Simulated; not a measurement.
# K2CrF5, PBE with spin-orbit coupling: a self-consistent calculation at fixed positions

Program: an electronic-structure code (development build), plane waves with its own PAW datasets. The cell is a known structure type with other elements put in, at an estimated volume. It was generated, and needn't be a real material.

## Input

Lengths are in Å, energies in eV and positions fractional. Keys for the starting density, mixing and convergence are left out.

```yaml
crystal:
  lattice:
    - [5.98449592, 0.0, 0.0]
    - [0.0, 5.98449592, 0.0]
    - [0.0, 0.0, 3.71108995]
  atoms:
    - { symbol: K, position: [0.0, 0.5, 0.5] }
    - { symbol: K, position: [0.5, 0.0, 0.5] }
    - { symbol: Cr, position: [0.0, 0.0, 0.0], spin: 3, spin_axis: [1.0, 0.0, 0.0] }
    - { symbol: F, position: [0.0, 0.0, 0.5] }
    - { symbol: F, position: [0.219, 0.219, 0.0] }
    - { symbol: F, position: [0.781, 0.219, 0.0] }
    - { symbol: F, position: [0.781, 0.781, 0.0] }
    - { symbol: F, position: [0.219, 0.781, 0.0] }
kpoints:
  mp_grid: { grid: [3, 3, 5], shift: [0.5, 0.5, 0.5] }
magnetization:
  noncollinear: true
  spin_orbit: true
scf:
  occupations: { method: fermi_dirac }
hamiltonian:
  pseudopotentials: { kind: paw_fr }
  xc: pbe
basis:
  ecutwfc: 420
```

## Result

- Free energy: -10503.5225 eV per cell, -1312.9403 eV per atom (its zero depends on the PAW datasets)
- Energy extrapolated to zero smearing: -10503.5223 eV per cell
- Valence electrons: 67
- k-points at the start of the run: 12
- Spin: spinor wavefunctions
- Total spin moment of the cell: about (3.0, 0.0, 0.0) μB

Electrons near each atom are the smooth valence density's integral over a sphere (radii in Å: K 1.40, Cr 1.40, F 0.96). The spheres may overlap, only waves up to 11 Å⁻¹ are summed, and the values aren't ionic charges. The spin moments are the program's own, under a smooth weight round each atom that overlaps its neighbours', so an atom can show some of a neighbour's spin and they needn't add up to the total.

| Atom | Electrons | Spin moment (x, y, z), μB |
|---|---|---|
| K 1 | 7.83 | 0.00, 0.00, 0.00 |
| K 2 | 7.83 | 0.00, 0.00, 0.00 |
| Cr 3 | 15.06 | 2.53, 0.00, 0.00 |
| F 4 | 6.82 | 0.42, 0.00, 0.00 |
| F 5 | 6.74 | 0.22, 0.00, 0.00 |
| F 6 | 6.74 | 0.22, 0.00, 0.00 |
| F 7 | 6.74 | 0.22, 0.00, 0.00 |
| F 8 | 6.74 | 0.22, 0.00, 0.00 |

Long-wave Fourier components of the smooth valence density, as the integral over the cell of the density times exp(-iG·r), in electrons:

| h k l | d, Å | Re | Im |
|---|---|---|---|
| 0 1 0 | 5.984 | 24.0 | 0.00 |
| 1 0 0 | 5.984 | 24.0 | 0.00 |
| 1 1 0 | 4.232 | 5.24 | 0.00 |
| 1 -1 0 | 4.232 | 5.24 | 0.00 |
| 0 0 1 | 3.711 | 16.8 | 0.00 |
| 0 1 1 | 3.154 | 8.24 | 0.00 |
| 0 1 -1 | 3.154 | 8.24 | 0.00 |
| 1 0 1 | 3.154 | 8.24 | 0.00 |
| 1 0 -1 | 3.154 | 8.24 | 0.00 |
| 0 2 0 | 2.992 | 4.36 | 0.00 |
| 2 0 0 | 2.992 | 4.36 | 0.00 |
| 1 1 1 | 2.790 | 13.8 | 0.00 |
| 1 1 -1 | 2.790 | 13.8 | 0.00 |
| 1 -1 1 | 2.790 | 13.8 | 0.00 |

This state isn't known to be the ground state.
